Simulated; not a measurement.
# Si2Se2Zr2, a composed functional: a self-consistent calculation at fixed positions

Program: an electronic-structure code (development build), plane waves with its own PAW datasets. The cell is strained, with displaced atoms. It was generated, and needn't be a real material.

## Input

Lengths are in Å, energies in eV and positions fractional. Keys for the starting density, mixing and convergence are left out.

```yaml
crystal:
  lattice:
    - [3.715488, 0.029911, 0.06113]
    - [0.029911, 3.673216, -0.035164]
    - [0.141017, -0.081118, 8.620651]
  atoms:
    - { symbol: Si, position: [0.992288, 0.99291, 0.995379] }
    - { symbol: Si, position: [0.50725, 0.470492, 0.997232] }
    - { symbol: Se, position: [0.508566, 0.984481, 0.617657] }
    - { symbol: Se, position: [0.999574, 0.498415, 0.378887] }
    - { symbol: Zr, position: [0.524176, 0.997381, 0.263619] }
    - { symbol: Zr, position: [0.005853, 0.525519, 0.738046] }
kpoints:
  mp_grid: { grid: [5, 5, 2], shift: [0.5, 0.0, 0.0] }
magnetization:
  spin_polarized: false
scf:
  occupations: { method: fermi_dirac }
  lower_state_search: "off"
hamiltonian:
  pseudopotentials: { kind: paw }
  xc: { exchange: r2scan, correlation: pbesol }
basis:
  ecutwfc: 500
```

## Result

- Free energy: -20661.8311 eV per cell, -3443.6385 eV per atom (its zero depends on the PAW datasets)
- Energy extrapolated to zero smearing: -20661.8181 eV per cell
- Valence electrons: 64
- k-points at the start of the run: 26
- Spin: not polarised

Electrons near each atom are the smooth valence density's integral over a sphere (radii in Å: Si 1.40, Se 1.40, Zr 1.40). The spheres may overlap, only waves up to 11 Å⁻¹ are summed, and the values aren't ionic charges.

| Atom | Electrons |
|---|---|
| Si 1 | 3.42 |
| Si 2 | 3.40 |
| Se 3 | 15.24 |
| Se 4 | 15.25 |
| Zr 5 | 9.88 |
| Zr 6 | 9.92 |

Long-wave Fourier components of the smooth valence density, as the integral over the cell of the density times exp(-iG·r), in electrons:

| h k l | d, Å | Re | Im |
|---|---|---|---|
| 0 0 1 | 8.616 | -17.0 | -0.07 |
| 0 0 2 | 4.308 | -9.90 | 0.41 |
| 1 0 0 | 3.714 | 0.11 | 1.72 |
| 0 1 0 | 3.672 | 0.05 | 2.12 |
| 1 0 1 | 3.452 | 1.11 | -3.10 |
| 0 1 -1 | 3.402 | 1.65 | -3.84 |
| 1 0 -1 | 3.370 | -0.62 | 2.43 |
| 0 1 1 | 3.355 | -2.00 | 1.81 |
| 0 0 3 | 2.872 | 17.6 | 0.53 |
| 1 0 2 | 2.860 | -0.17 | 19.0 |
| 0 1 -2 | 2.822 | -0.82 | 18.2 |
| 0 1 2 | 2.768 | 1.63 | -20.0 |
| 1 0 -2 | 2.768 | -0.89 | -19.5 |
| 1 1 0 | 2.633 | -28.3 | 1.27 |

This state isn't known to be the ground state.
